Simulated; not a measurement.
# S4Cs2Fe2, PBE: a self-consistent calculation at fixed positions

Program: an electronic-structure code (development build), plane waves with its own PAW datasets. The cell is disordered. It was generated, and needn't be a real material.

## Input

Lengths are in Å, energies in eV and positions fractional. Keys for the starting density, mixing and convergence are left out.

```yaml
crystal:
  lattice:
    - [6.194265, -1.085899, 1.264739]
    - [0.52479, 6.299635, 0.668085]
    - [0.021846, -0.709181, 6.321385]
  atoms:
    - { symbol: S, position: [0.918488, 0.208051, 0.743922] }
    - { symbol: S, position: [0.920437, 0.927736, 0.417382] }
    - { symbol: Cs, position: [0.496848, 0.533148, 0.35628] }
    - { symbol: Cs, position: [0.407259, 0.025069, 0.93666] }
    - { symbol: Fe, position: [0.09354, 0.483798, 0.991592] }
    - { symbol: Fe, position: [0.749922, 0.58365, 0.8004] }
    - { symbol: S, position: [0.8745, 0.894543, 0.039566] }
    - { symbol: S, position: [0.289178, 0.016046, 0.46361] }
kpoints:
  mp_grid: { grid: [3, 3, 3], shift: [0.0, 0.5, 0.5] }
magnetization:
  spin_polarized: false
scf:
  occupations: { method: fermi_dirac }
  lower_state_search: "off"
hamiltonian:
  pseudopotentials: { kind: paw }
  xc: pbe
basis:
  ecutwfc: 420
```

## Result

- Free energy: -23903.5758 eV per cell, -2987.9470 eV per atom (its zero depends on the PAW datasets)
- Energy extrapolated to zero smearing: -23903.2062 eV per cell
- Valence electrons: 74
- k-points at the start of the run: 14
- Spin: not polarised

Electrons near each atom are the smooth valence density's integral over a sphere (radii in Å: S 1.32, Cs 1.40, Fe 1.40). The spheres may overlap, only waves up to 11 Å⁻¹ are summed, and the values aren't ionic charges.

| Atom | Electrons |
|---|---|
| S 1 | 5.01 |
| S 2 | 4.98 |
| Cs 3 | 6.69 |
| Cs 4 | 6.72 |
| Fe 5 | 14.90 |
| Fe 6 | 14.96 |
| S 7 | 5.06 |
| S 8 | 5.10 |

Long-wave Fourier components of the smooth valence density, as its integral over the cell times exp(-iG·r), in electrons:

| h k l | d, Å | Re | Im |
|---|---|---|---|
| 0 1 0 | 6.342 | -12.3 | 6.10 |
| 1 0 0 | 6.246 | 10.8 | 6.12 |
| 0 0 1 | 6.208 | 16.6 | 12.2 |
| 1 0 1 | 4.980 | -1.69 | 4.11 |
| 1 -1 0 | 4.609 | 4.19 | -5.09 |
| 0 1 1 | 4.457 | -12.9 | -7.57 |
| 0 1 -1 | 4.416 | -13.4 | 9.16 |
| 1 1 0 | 4.307 | -14.0 | -7.94 |
| 1 -1 1 | 4.008 | -4.97 | 2.06 |
| 1 0 -1 | 3.989 | 22.6 | -4.77 |
| 1 1 1 | 3.831 | -5.63 | -4.29 |
| 1 -1 -1 | 3.454 | -19.3 | 6.52 |
| 1 1 -1 | 3.304 | -30.7 | 13.9 |
| 0 2 0 | 3.171 | 26.2 | -7.22 |

This state isn't known to be the ground state.
